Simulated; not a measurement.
# Co4Tb2B3, PBE: a self-consistent calculation at fixed positions

Program: an electronic-structure code (development build), plane waves with its own PAW datasets. The cell is a crystal's, with a point defect. It was generated, and needn't be a real material.

## Input

Lengths are in Å, energies in eV and positions fractional. Keys for the starting density, mixing and convergence are left out.

```yaml
crystal:
  lattice:
    - [-0.084398, 6.96949, -0.106411]
    - [3.67909, -0.042199, -0.082276]
    - [1.92738, 1.791717, -4.867388]
  atoms:
    - { symbol: Co, position: [0.403234, 0.261462, 0.453827] }
    - { symbol: Co, position: [0.852406, 0.288628, 0.459695] }
    - { symbol: Co, position: [0.124152, 0.77775, 0.518552] }
    - { symbol: Co, position: [0.635597, 0.752916, 0.514888] }
    - { symbol: Tb, position: [0.972617, 0.040332, 0.049241] }
    - { symbol: Tb, position: [0.514685, 0.044272, 0.939016] }
    - { symbol: B, position: [0.709518, 0.385481, 0.214849] }
    - { symbol: B, position: [0.328703, 0.587359, 0.744084] }
    - { symbol: B, position: [0.801512, 0.668082, 0.735893] }
kpoints:
  mp_grid: { grid: [3, 5, 4], shift: [0.5, 0.5, 0.0] }
magnetization:
  spin_polarized: false
scf:
  occupations: { method: fermi_dirac }
  lower_state_search: "off"
hamiltonian:
  pseudopotentials: { kind: paw }
  xc: pbe
basis:
  ecutwfc: 420
```

## Result

- Free energy: -40849.4853 eV per cell, -4538.8317 eV per atom (its zero depends on the PAW datasets)
- Energy extrapolated to zero smearing: -40848.6424 eV per cell
- Valence electrons: 115
- k-points at the start of the run: 31
- Spin: not polarised

Electrons near each atom are the smooth valence density's integral over a sphere (radii in Å: Co 1.39, Tb 1.40, B 1.15). The spheres may overlap, only waves up to 11 Å⁻¹ are summed, and the values aren't ionic charges.

| Atom | Electrons |
|---|---|
| Co 1 | 16.81 |
| Co 2 | 17.26 |
| Co 3 | 16.62 |
| Co 4 | 17.50 |
| Tb 5 | 17.06 |
| Tb 6 | 17.05 |
| B 7 | 3.02 |
| B 8 | 2.74 |
| B 9 | 2.90 |

Long-wave Fourier components of the smooth valence density, as its integral over the cell times exp(-iG·r), in electrons:

| h k l | d, Å | Re | Im |
|---|---|---|---|
| 1 0 0 | 6.484 | -3.89 | 11.5 |
| 0 0 1 | 4.794 | -29.8 | -1.54 |
| 1 0 1 | 4.784 | 5.37 | -8.53 |
| 0 1 1 | 3.486 | 11.6 | -6.66 |
| 0 1 0 | 3.381 | 19.3 | -5.35 |
| 1 0 -1 | 3.317 | -0.18 | 6.60 |
| 2 0 1 | 3.306 | 31.9 | 3.41 |
| 2 0 0 | 3.242 | 19.6 | 2.10 |
| 1 -1 0 | 3.223 | -2.20 | -5.13 |
| 1 1 1 | 3.202 | -3.54 | -6.32 |
| 1 -1 -1 | 2.953 | 1.14 | 14.1 |
| 1 1 0 | 2.814 | 3.66 | 3.09 |
| 1 0 2 | 2.577 | -0.29 | -10.8 |
| 2 -1 0 | 2.560 | -22.3 | 3.04 |

This state isn't known to be the ground state.
